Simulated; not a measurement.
# Bi2O4HoCl, r2SCAN: a self-consistent calculation at fixed positions

Program: an electronic-structure code (development build), plane waves with its own PAW datasets. The cell is a known structure type with other elements put in, at an estimated volume. It was generated, and needn't be a real material.

## Input

Lengths are in Å, energies in eV and positions fractional. Keys for the starting density, mixing and convergence are left out.

```yaml
crystal:
  lattice:
    - [3.798464, 0.0, 0.0]
    - [0.0, 3.798464, 0.0]
    - [0.0, 0.0, 8.98367]
  atoms:
    - { symbol: Bi, position: [0.5, 0.5, 0.7284] }
    - { symbol: Bi, position: [0.5, 0.5, 0.2716] }
    - { symbol: O, position: [0.5, 0.0, 0.847] }
    - { symbol: O, position: [0.0, 0.5, 0.847] }
    - { symbol: O, position: [0.5, 0.0, 0.153] }
    - { symbol: O, position: [0.0, 0.5, 0.153] }
    - { symbol: Ho, position: [0.0, 0.0, 0.0] }
    - { symbol: Cl, position: [0.0, 0.0, 0.5] }
kpoints:
  mp_grid: { grid: [5, 5, 2], shift: [0.0, 0.0, 0.5] }
magnetization:
  spin_polarized: false
scf:
  occupations: { method: fermi_dirac }
hamiltonian:
  pseudopotentials: { kind: paw }
  xc: r2scan
total_charge: 2
basis:
  ecutwfc: 500
```

## Result

- Free energy: -39533.1323 eV per cell, -4941.6415 eV per atom (its zero depends on the PAW datasets)
- Energy extrapolated to zero smearing: -39532.9730 eV per cell
- Valence electrons: 80
- k-points at the start of the run: 25 (the crystal's symmetry wasn't imposed)
- Spin: not polarised

Electrons near each atom are the smooth valence density's integral over a sphere (radii in Å: Bi 1.40, O 0.95, Ho 1.40, Cl 1.28). The spheres may overlap, only waves up to 11 Å⁻¹ are summed, and the values aren't ionic charges.

| Atom | Electrons |
|---|---|
| Bi 1 | 12.60 |
| Bi 2 | 12.60 |
| O 3 | 5.66 |
| O 4 | 5.66 |
| O 5 | 5.66 |
| O 6 | 5.66 |
| Ho 7 | 18.74 |
| Cl 8 | 5.97 |

Long-wave Fourier components of the smooth valence density, as its integral over the cell times exp(-iG·r), in electrons:

| h k l | d, Å | Re | Im |
|---|---|---|---|
| 0 0 1 | 8.984 | 22.7 | 0.00 |
| 0 0 2 | 4.492 | -6.18 | 0.00 |
| 0 1 0 | 3.799 | 0.89 | 0.00 |
| 1 0 0 | 3.799 | 0.87 | 0.00 |
| 0 1 1 | 3.499 | 13.1 | 0.00 |
| 0 1 -1 | 3.499 | 13.1 | 0.00 |
| 1 0 1 | 3.499 | 13.1 | 0.00 |
| 1 0 -1 | 3.499 | 13.1 | 0.00 |
| 0 0 3 | 2.995 | -1.20 | 0.00 |
| 0 1 2 | 2.900 | 30.9 | 0.00 |
| 0 1 -2 | 2.900 | 30.9 | 0.00 |
| 1 0 2 | 2.900 | 30.9 | 0.00 |
| 1 0 -2 | 2.900 | 30.9 | 0.00 |
| 1 1 0 | 2.686 | 12.4 | 0.00 |

This state isn't known to be the ground state.
